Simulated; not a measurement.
# Rb2Sb2O4B, r2SCAN: a self-consistent calculation at fixed positions

Program: an electronic-structure code (development build), plane waves with its own PAW datasets. The cell is a crystal's, with a point defect. It was generated, and needn't be a real material.

## Input

Lengths are in Å, energies in eV and positions fractional. Keys for the starting density, mixing and convergence are left out.

```yaml
crystal:
  lattice:
    - [4.007852, 4.838161, -0.011742]
    - [4.017789, -4.8464, -0.015414]
    - [2.934717, -0.004775, -4.676935]
  atoms:
    - { symbol: Rb, position: [0.659725, 0.341327, 0.771679] }
    - { symbol: Rb, position: [0.329373, 0.661406, 0.257392] }
    - { symbol: Sb, position: [0.098435, 0.907893, 0.739154] }
    - { symbol: Sb, position: [0.905368, 0.065774, 0.269455] }
    - { symbol: O, position: [0.782396, 0.886777, 0.6928] }
    - { symbol: O, position: [0.131496, 0.224896, 0.763248] }
    - { symbol: O, position: [0.238331, 0.12083, 0.299997] }
    - { symbol: O, position: [0.838344, 0.768287, 0.194945] }
    - { symbol: B, position: [0.521435, 0.030118, 0.480521] }
kpoints:
  mp_grid: { grid: [3, 3, 4], shift: [0.0, 0.5, 0.5] }
magnetization:
  spin_polarized: false
scf:
  occupations: { method: fermi_dirac }
  lower_state_search: "off"
hamiltonian:
  pseudopotentials: { kind: paw }
  xc: r2scan
total_charge: -1
basis:
  ecutwfc: 500
```

## Result

- Free energy: -21974.3003 eV per cell, -2441.5889 eV per atom (its zero depends on the PAW datasets)
- Energy extrapolated to zero smearing: -21974.2703 eV per cell
- Valence electrons: 76
- k-points at the start of the run: 18
- Spin: not polarised

Electrons near each atom are the smooth valence density's integral over a sphere (radii in Å: Rb 1.40, Sb 1.40, O 0.95, B 1.15). The spheres may overlap, only waves up to 11 Å⁻¹ are summed, and the values aren't ionic charges.

| Atom | Electrons |
|---|---|
| Rb 1 | 7.50 |
| Rb 2 | 7.50 |
| Sb 3 | 13.41 |
| Sb 4 | 13.44 |
| O 5 | 5.75 |
| O 6 | 5.66 |
| O 7 | 5.69 |
| O 8 | 5.67 |
| B 9 | 2.50 |

Long-wave Fourier components of the smooth valence density, as its integral over the cell times exp(-iG·r), in electrons:

| h k l | d, Å | Re | Im |
|---|---|---|---|
| 0 1 0 | 5.560 | 26.6 | 1.17 |
| 1 0 0 | 5.553 | 19.2 | 0.37 |
| 1 -1 0 | 4.842 | 20.3 | -0.97 |
| 0 1 1 | 4.742 | -3.70 | 0.09 |
| 1 0 1 | 4.734 | 1.77 | 2.85 |
| 0 0 1 | 4.667 | -5.15 | 0.00 |
| 1 1 1 | 3.913 | 2.20 | 1.36 |
| 1 1 0 | 3.392 | 14.6 | 1.74 |
| 1 -1 -1 | 3.362 | -15.1 | -0.62 |
| 1 -1 1 | 3.359 | 15.0 | -2.52 |
| 0 2 1 | 3.047 | -33.0 | -0.79 |
| 2 0 1 | 3.040 | 30.1 | 1.72 |
| 0 1 -1 | 2.987 | -6.49 | 1.34 |
| 1 0 -1 | 2.987 | -1.04 | -0.13 |

This state isn't known to be the ground state.
